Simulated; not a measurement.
# Ge8Ba8Pt8, a composed functional: a self-consistent calculation at fixed positions

Program: an electronic-structure code (development build), plane waves with its own PAW datasets. The cell is a slab in vacuum. It was generated, and needn't be a real material.

## Input

Lengths are in Å, energies in eV and positions fractional. Keys for the starting density, mixing and convergence are left out.

```yaml
crystal:
  lattice:
    - [6.531445, 0.0, 0.0]
    - [-0.409224, -6.909672, 0.0]
    - [0.0, 0.0, 29.37277418]
  atoms:
    - { symbol: Ge, position: [0.878183, 0.839401, 0.40836582] }
    - { symbol: Ge, position: [0.930248, 0.836392, 0.64199022] }
    - { symbol: Ge, position: [0.162369, 0.65783, 0.28938363] }
    - { symbol: Ge, position: [0.219284, 0.652196, 0.52378976] }
    - { symbol: Ge, position: [0.703561, 0.334072, 0.47585687] }
    - { symbol: Ge, position: [0.759733, 0.32761, 0.71061637] }
    - { symbol: Ge, position: [0.362228, 0.15014, 0.36529853] }
    - { symbol: Ge, position: [0.413195, 0.154889, 0.59719094] }
    - { symbol: Ba, position: [0.186125, 0.124157, 0.47713823] }
    - { symbol: Ba, position: [0.237857, 0.120874, 0.70804103] }
    - { symbol: Ba, position: [0.878141, 0.365263, 0.35637802] }
    - { symbol: Ba, position: [0.933682, 0.356923, 0.59263269] }
    - { symbol: Ba, position: [0.395809, 0.637701, 0.40899759] }
    - { symbol: Ba, position: [0.432641, 0.633463, 0.64560044] }
    - { symbol: Ba, position: [0.649315, 0.860813, 0.29408739] }
    - { symbol: Ba, position: [0.693619, 0.841964, 0.52734653] }
    - { symbol: Pt, position: [0.410956, 0.41149, 0.30381858] }
    - { symbol: Pt, position: [0.472044, 0.397511, 0.53791959] }
    - { symbol: Pt, position: [0.61904, 0.08492, 0.41838061] }
    - { symbol: Pt, position: [0.673769, 0.073877, 0.65306661] }
    - { symbol: Pt, position: [0.097183, 0.912042, 0.34527712] }
    - { symbol: Pt, position: [0.16295, 0.902064, 0.57805] }
    - { symbol: Pt, position: [0.959863, 0.584552, 0.46378567] }
    - { symbol: Pt, position: [0.014607, 0.57255, 0.70066914] }
kpoints:
  mp_grid: { grid: [3, 3, 1], shift: [0.0, 0.5, 0.0] }
magnetization:
  spin_polarized: false
scf:
  occupations: { method: fermi_dirac, width: 0.1012 }
  lower_state_search: "off"
hamiltonian:
  pseudopotentials: { kind: paw }
  xc: { exchange: { b88: 0.28, pbe: 0.72 }, correlation: pbe }
efield:
  axis: 3
  dipole_correction: true
  amplitude: -0.195
basis:
  ecutwfc: 420
```

## Result

- Free energy: -182323.1342 eV per cell, -7596.7973 eV per atom (its zero depends on the PAW datasets)
- Energy extrapolated to zero smearing: -182322.9347 eV per cell
- Valence electrons: 336
- k-points at the start of the run: 5
- Spin: not polarised

Electrons near each atom are the smooth valence density's integral over a sphere (radii in Å: Ge 1.40, Ba 1.40, Pt 1.40). The spheres may overlap, only waves up to 11 Å⁻¹ are summed, and the values aren't ionic charges.

| Atom | Electrons |
|---|---|
| Ge 1 | 13.20 |
| Ge 2 | 13.10 |
| Ge 3 | 12.93 |
| Ge 4 | 13.19 |
| Ge 5 | 13.24 |
| Ge 6 | 13.01 |
| Ge 7 | 13.22 |
| Ge 8 | 13.24 |
| Ba 9 | 7.39 |
| Ba 10 | 7.34 |
| Ba 11 | 7.38 |
| Ba 12 | 7.39 |
| Ba 13 | 7.39 |
| Ba 14 | 7.38 |
| Ba 15 | 7.34 |
| Ba 16 | 7.40 |
| Pt 17 | 16.90 |
| Pt 18 | 17.10 |
| Pt 19 | 17.14 |
| Pt 20 | 17.10 |
| Pt 21 | 17.10 |
| Pt 22 | 17.15 |
| Pt 23 | 17.12 |
| Pt 24 | 16.96 |

Long-wave Fourier components of the smooth valence density, as its integral over the cell times exp(-iG·r), in electrons:

| h k l | d, Å | Re | Im |
|---|---|---|---|
| 0 0 1 | 29.373 | -227 | 1.24 |
| 0 0 2 | 14.686 | 22.4 | 0.36 |
| 0 0 3 | 9.791 | 71.8 | -2.30 |
| 0 0 4 | 7.343 | -21.9 | 1.19 |
| 0 1 0 | 6.910 | 1.29 | 0.54 |
| 0 1 1 | 6.726 | 7.42 | 0.08 |
| 0 1 -1 | 6.726 | -20.4 | -0.80 |
| 1 0 0 | 6.520 | 8.29 | -7.90 |
| 1 0 1 | 6.365 | -22.4 | 16.9 |
| 1 0 -1 | 6.365 | 20.9 | -11.2 |
| 0 1 2 | 6.252 | 0.12 | -0.19 |
| 0 1 -2 | 6.252 | 6.52 | 0.18 |
| 1 0 2 | 5.959 | -7.62 | 2.81 |
| 1 0 -2 | 5.959 | -14.3 | 7.15 |

This state isn't known to be the ground state.
